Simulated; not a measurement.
# Ti2Pr2Ge2, PBE: a self-consistent calculation at fixed positions

Program: an electronic-structure code (development build), plane waves with its own PAW datasets. The cell is strained, with displaced atoms. It was generated, and needn't be a real material.

## Input

Lengths are in Å, energies in eV and positions fractional. Keys for the starting density, mixing and convergence are left out.

```yaml
crystal:
  lattice:
    - [4.103429, -0.047615, 0.104032]
    - [-0.047615, 4.151436, 0.036992]
    - [0.198916, 0.070731, 7.780775]
  atoms:
    - { symbol: Ti, position: [0.727552, 0.229468, 0.002622] }
    - { symbol: Ti, position: [0.264121, 0.716138, 0.005555] }
    - { symbol: Pr, position: [0.261523, 0.231763, 0.653839] }
    - { symbol: Pr, position: [0.737488, 0.748176, 0.343215] }
    - { symbol: Ge, position: [0.229068, 0.26721, 0.238355] }
    - { symbol: Ge, position: [0.705016, 0.773485, 0.795227] }
kpoints:
  mp_grid: { grid: [5, 4, 3], shift: [0.0, 0.5, 0.0] }
magnetization:
  spin_polarized: false
scf:
  occupations: { method: fermi_dirac }
  lower_state_search: "off"
hamiltonian:
  pseudopotentials: { kind: paw }
  xc: pbe
basis:
  ecutwfc: 420
```

## Result

- Free energy: -27460.4410 eV per cell, -4576.7402 eV per atom (its zero depends on the PAW datasets)
- Energy extrapolated to zero smearing: -27459.9703 eV per cell
- Valence electrons: 78
- k-points at the start of the run: 30
- Spin: not polarised

Electrons near each atom are the smooth valence density's integral over a sphere (radii in Å: Ti 1.40, Pr 1.40, Ge 1.40). The spheres may overlap, only waves up to 11 Å⁻¹ are summed, and the values aren't ionic charges.

| Atom | Electrons |
|---|---|
| Ti 1 | 10.94 |
| Ti 2 | 10.98 |
| Pr 3 | 10.44 |
| Pr 4 | 10.47 |
| Ge 5 | 13.19 |
| Ge 6 | 13.28 |

Long-wave Fourier components of the smooth valence density, as its integral over the cell times exp(-iG·r), in electrons:

| h k l | d, Å | Re | Im |
|---|---|---|---|
| 0 0 1 | 7.772 | 14.1 | -1.18 |
| 0 1 0 | 4.150 | 0.54 | -0.13 |
| 1 0 0 | 4.099 | -4.98 | -0.42 |
| 0 0 2 | 3.886 | -8.66 | 3.40 |
| 1 0 1 | 3.704 | -11.0 | -2.07 |
| 0 1 1 | 3.690 | -9.72 | 5.71 |
| 0 1 -1 | 3.632 | 8.24 | -1.33 |
| 1 0 -1 | 3.551 | 6.92 | 6.34 |
| 1 -1 0 | 2.951 | 14.8 | 7.75 |
| 1 0 2 | 2.895 | -16.6 | -0.16 |
| 1 1 0 | 2.882 | -15.6 | 0.55 |
| 0 1 2 | 2.864 | -16.6 | 1.49 |
| 0 1 -2 | 2.810 | 14.4 | 0.68 |
| 1 -1 1 | 2.781 | -16.2 | 2.89 |

This state isn't known to be the ground state.
